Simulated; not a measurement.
# Si4Ni2, HSE06: a self-consistent calculation at fixed positions

Program: an electronic-structure code (development build), plane waves with its own PAW datasets. The cell is a known structure type with other elements put in, then strained and with its atoms displaced. It was generated, and needn't be a real material.

## Input

Lengths are in Å, energies in eV and positions fractional. Keys for the starting density, mixing and convergence are left out.

```yaml
crystal:
  lattice:
    - [-0.037352, 3.684811, -0.031393]
    - [3.612193, -0.037352, -0.029499]
    - [1.837107, 1.876606, -5.976884]
  atoms:
    - { symbol: Si, position: [0.467592, 0.38971, 0.199283] }
    - { symbol: Si, position: [0.118278, 0.669291, 0.685575] }
    - { symbol: Si, position: [0.296705, 0.897062, 0.321024] }
    - { symbol: Si, position: [0.563602, 0.625097, 0.834743] }
    - { symbol: Ni, position: [0.979945, 0.993385, 0.041244], spin: 2.0 }
    - { symbol: Ni, position: [0.767379, 0.273096, 0.532881], spin: -2.0 }
kpoints:
  mp_grid: { grid: [5, 5, 3], shift: [0, 0, 0] }
magnetization:
  spin_polarized: true
scf:
  occupations: { method: fermi_dirac, width: 0.1352 }
hamiltonian:
  pseudopotentials: { kind: paw }
  xc: hse06
basis:
  ecutwfc: 420
```

## Result

- Free energy: -14212.9627 eV per cell, -2368.8271 eV per atom (its zero depends on the PAW datasets)
- Energy extrapolated to zero smearing: -14212.9072 eV per cell
- Valence electrons: 52
- k-points at the start of the run: 38
- Spin: collinear, with every site's spin moment under 0.01 μB

Electrons near each atom are the smooth valence density's integral over a sphere (radii in Å: Si 1.40, Ni 1.38). The spheres may overlap, only waves up to 11 Å⁻¹ are summed, and the values aren't ionic charges.

| Atom | Electrons |
|---|---|
| Si 1 | 4.40 |
| Si 2 | 4.20 |
| Si 3 | 4.47 |
| Si 4 | 4.17 |
| Ni 5 | 17.66 |
| Ni 6 | 17.66 |

Long-wave Fourier components of the smooth valence density, as its integral over the cell times exp(-iG·r), in electrons:

| h k l | d, Å | Re | Im |
|---|---|---|---|
| 0 0 1 | 5.945 | -0.22 | -1.08 |
| 1 0 1 | 3.537 | 7.13 | -12.8 |
| 1 0 0 | 3.501 | 13.8 | 14.1 |
| 0 1 1 | 3.472 | 15.7 | 8.13 |
| 0 1 0 | 3.439 | 10.7 | -11.4 |
| 0 0 2 | 2.973 | 21.4 | -12.0 |
| 1 0 2 | 2.722 | 19.2 | 6.33 |
| 0 1 2 | 2.692 | 4.56 | -16.9 |
| 1 0 -1 | 2.675 | 13.2 | -8.25 |
| 0 1 -1 | 2.647 | 12.1 | 17.2 |
| 1 -1 0 | 2.606 | 0.01 | -0.15 |
| 1 1 1 | 2.553 | 1.27 | 4.22 |
| 1 -1 1 | 2.387 | 24.0 | -4.08 |
| 1 -1 -1 | 2.386 | 24.2 | 7.23 |

This state isn't known to be the ground state.
